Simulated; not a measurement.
# BiCdCs2Cl6, r2SCAN: a self-consistent calculation at fixed positions

Program: an electronic-structure code (development build), plane waves with its own PAW datasets. The cell is a known structure type with other elements put in, at an estimated volume. It was generated, and needn't be a real material.

## Input

Lengths are in Å, energies in eV and positions fractional. Keys for the starting density, mixing and convergence are left out.

```yaml
crystal:
  lattice:
    - [0.0, 5.380094, 5.380094]
    - [5.380094, 0.0, 5.380094]
    - [5.380094, 5.380094, 0.0]
  atoms:
    - { symbol: Bi, position: [0.0, 0.0, 0.0] }
    - { symbol: Cd, position: [0.5, 0.5, 0.5] }
    - { symbol: Cs, position: [0.75, 0.75, 0.75] }
    - { symbol: Cs, position: [0.25, 0.25, 0.25] }
    - { symbol: Cl, position: [0.7522, 0.7522, 0.2478] }
    - { symbol: Cl, position: [0.2478, 0.2478, 0.7522] }
    - { symbol: Cl, position: [0.2478, 0.7522, 0.7522] }
    - { symbol: Cl, position: [0.7522, 0.2478, 0.2478] }
    - { symbol: Cl, position: [0.7522, 0.2478, 0.7522] }
    - { symbol: Cl, position: [0.2478, 0.7522, 0.2478] }
kpoints:
  mp_grid: { grid: [3, 3, 3], shift: [0.0, 0.0, 0.0] }
magnetization:
  spin_polarized: false
scf:
  occupations: { method: fermi_dirac, width: 0.0108 }
  lower_state_search: "off"
hamiltonian:
  pseudopotentials: { kind: paw }
  xc: r2scan
basis:
  ecutwfc: 500
```

## Result

- Free energy: -38567.8836 eV per cell, -3856.7884 eV per atom (its zero depends on the PAW datasets)
- Energy extrapolated to zero smearing: -38567.8803 eV per cell
- Valence electrons: 95
- k-points at the start of the run: 4
- Spin: not polarised

Electrons near each atom are the smooth valence density's integral over a sphere (radii in Å: Bi 1.40, Cd 1.40, Cs 1.40, Cl 1.28). The spheres may overlap, only waves up to 11 Å⁻¹ are summed, and the values aren't ionic charges.

| Atom | Electrons |
|---|---|
| Bi 1 | 12.68 |
| Cd 2 | 18.60 |
| Cs 3 | 6.67 |
| Cs 4 | 6.67 |
| Cl 5 | 6.24 |
| Cl 6 | 6.24 |
| Cl 7 | 6.24 |
| Cl 8 | 6.24 |
| Cl 9 | 6.24 |
| Cl 10 | 6.24 |

Long-wave Fourier components of the smooth valence density, as its integral over the cell times exp(-iG·r), in electrons:

| h k l | d, Å | Re | Im |
|---|---|---|---|
| 0 0 1 | 6.212 | -4.98 | 0.00 |
| 0 1 0 | 6.212 | -4.98 | 0.00 |
| 1 0 0 | 6.212 | -4.98 | 0.00 |
| 1 1 1 | 6.212 | -4.98 | 0.00 |
| 0 1 1 | 5.380 | 28.3 | 0.00 |
| 1 0 1 | 5.380 | 28.3 | 0.00 |
| 1 1 0 | 5.380 | 28.3 | 0.00 |
| 0 1 -1 | 3.804 | 24.4 | 0.00 |
| 1 0 -1 | 3.804 | 24.4 | 0.00 |
| 1 1 2 | 3.804 | 24.4 | 0.00 |
| 1 -1 0 | 3.804 | 24.4 | 0.00 |
| 1 2 1 | 3.804 | 24.4 | 0.00 |
| 2 1 1 | 3.804 | 24.4 | 0.00 |
| 0 1 2 | 3.244 | -5.77 | 0.00 |

This state isn't known to be the ground state.
